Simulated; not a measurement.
# CaF6PdCl, PBEsol: a self-consistent calculation at fixed positions

Program: an electronic-structure code (development build), plane waves with its own PAW datasets. The cell is a crystal's, with a point defect. It was generated, and needn't be a real material.

## Input

Lengths are in Å, energies in eV and positions fractional. Keys for the starting density, mixing and convergence are left out.

```yaml
crystal:
  lattice:
    - [2.680357, 4.928344, -0.073606]
    - [-2.716873, 4.949426, 0.005054]
    - [-2.77841, 1.619745, 5.371734]
  atoms:
    - { symbol: Ca, position: [0.477049, 0.011982, 0.487315] }
    - { symbol: F, position: [0.246072, 0.829745, 0.785265] }
    - { symbol: F, position: [0.924896, 0.487204, 0.791879] }
    - { symbol: F, position: [0.578643, 0.161357, 0.758987] }
    - { symbol: F, position: [0.726537, 0.153465, 0.218251] }
    - { symbol: F, position: [0.117277, 0.488947, 0.202648] }
    - { symbol: F, position: [0.377194, 0.86579, 0.232565] }
    - { symbol: Pd, position: [0.020211, 0.952522, 0.008372] }
    - { symbol: Cl, position: [0.257725, 0.457311, 0.870176] }
kpoints:
  mp_grid: { grid: [4, 5, 4], shift: [0.5, 0.5, 0.0] }
magnetization:
  spin_polarized: false
scf:
  occupations: { method: fermi_dirac }
  lower_state_search: "off"
hamiltonian:
  pseudopotentials: { kind: paw }
  xc: pbesol
basis:
  ecutwfc: 420
```

## Result

- Free energy: -14559.4739 eV per cell, -1617.7193 eV per atom (its zero depends on the PAW datasets)
- Energy extrapolated to zero smearing: -14559.3536 eV per cell
- Valence electrons: 77
- k-points at the start of the run: 40
- Spin: not polarised

Electrons near each atom are the smooth valence density's integral over a sphere (radii in Å: Ca 1.40, F 0.96, Pd 1.40, Cl 1.28). The spheres may overlap, only waves up to 11 Å⁻¹ are summed, and the values aren't ionic charges.

| Atom | Electrons |
|---|---|
| Ca 1 | 8.52 |
| F 2 | 6.69 |
| F 3 | 6.63 |
| F 4 | 6.62 |
| F 5 | 6.61 |
| F 6 | 6.69 |
| F 7 | 6.63 |
| Pd 8 | 17.06 |
| Cl 9 | 6.22 |

Long-wave Fourier components of the smooth valence density, as its integral over the cell times exp(-iG·r), in electrons:

| h k l | d, Å | Re | Im |
|---|---|---|---|
| 0 0 1 | 5.342 | 18.6 | 2.20 |
| 1 1 0 | 4.738 | 5.72 | 9.05 |
| 0 1 1 | 4.578 | 2.65 | -2.18 |
| 1 0 0 | 4.489 | 6.21 | -10.5 |
| 1 1 1 | 4.178 | 17.2 | 5.04 |
| 1 0 -1 | 4.124 | 20.9 | -5.41 |
| 0 1 0 | 4.054 | 17.2 | 1.10 |
| 1 1 -1 | 3.133 | 17.5 | 5.62 |
| 0 1 2 | 3.091 | 13.4 | 0.58 |
| 1 0 1 | 3.008 | 19.0 | -3.05 |
| 1 2 1 | 2.820 | 7.33 | 3.39 |
| 2 1 0 | 2.801 | 3.25 | 0.32 |
| 1 -1 -1 | 2.698 | -0.50 | -1.28 |
| 1 0 -2 | 2.691 | 4.28 | 1.19 |

This state isn't known to be the ground state.
